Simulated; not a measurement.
# LuSi2H2, PBE with spin-orbit coupling: a self-consistent calculation at fixed positions

Program: an electronic-structure code (development build), plane waves with its own PAW datasets. The cell is a known structure type with other elements put in, then strained and with its atoms displaced. It was generated, and needn't be a real material.

## Input

Lengths are in Å, energies in eV and positions fractional. Keys for the starting density, mixing and convergence are left out.

```yaml
crystal:
  lattice:
    - [-0.004939, 3.798818, 0.003262]
    - [3.76166, -0.004939, 0.013238]
    - [1.863289, 1.893225, -4.317272]
  atoms:
    - { symbol: Lu, position: [0.995915, 0.025662, 0.990764] }
    - { symbol: Si, position: [0.364142, 0.360318, 0.2267] }
    - { symbol: Si, position: [0.668311, 0.612534, 0.75264] }
    - { symbol: H, position: [0.758373, 0.257027, 0.494484] }
    - { symbol: H, position: [0.237537, 0.728807, 0.514515] }
kpoints:
  mp_grid: { grid: [5, 5, 4], shift: [0.0, 0.5, 0.5] }
magnetization:
  noncollinear: true
  spin_orbit: true
scf:
  occupations: { method: cold, width: 0.0996 }
hamiltonian:
  pseudopotentials: { kind: paw_fr }
  xc: pbe
basis:
  ecutwfc: 420
```

## Result

- Free energy: -16050.6895 eV per cell, -3210.1379 eV per atom (its zero depends on the PAW datasets)
- Energy extrapolated to zero smearing: -16050.6903 eV per cell
- Valence electrons: 35
- k-points at the start of the run: 50
- Spin: spinor wavefunctions, with every site's spin moment under 0.01 μB

Electrons near each atom are the smooth valence density's integral over a sphere (radii in Å: Lu 1.40, Si 1.40, H 0.66). The spheres may overlap, only waves up to 11 Å⁻¹ are summed, and the values aren't ionic charges.

| Atom | Electrons |
|---|---|
| Lu 1 | 23.02 |
| Si 2 | 3.64 |
| Si 3 | 3.67 |
| H 4 | 0.53 |
| H 5 | 0.54 |

Long-wave Fourier components of the smooth valence density, as its integral over the cell times exp(-iG·r), in electrons:

| h k l | d, Å | Re | Im |
|---|---|---|---|
| 0 0 1 | 4.325 | 19.2 | 1.24 |
| 1 0 0 | 3.480 | 16.8 | 0.68 |
| 1 0 1 | 3.476 | 15.8 | 1.67 |
| 0 1 0 | 3.458 | 15.9 | -3.20 |
| 0 1 1 | 3.441 | 16.0 | -2.30 |
| 1 -1 0 | 2.676 | 15.9 | 2.72 |
| 1 1 1 | 2.669 | 16.1 | -1.20 |
| 1 0 -1 | 2.299 | 14.6 | -0.54 |
| 0 1 -1 | 2.296 | 14.4 | -3.09 |
| 1 0 2 | 2.295 | 14.2 | 2.02 |
| 0 1 2 | 2.281 | 14.4 | -0.58 |
| 1 -1 1 | 2.280 | 14.9 | 3.32 |
| 1 1 0 | 2.278 | 14.9 | -1.85 |
| 1 -1 -1 | 2.272 | 15.0 | 1.80 |

This state isn't known to be the ground state.
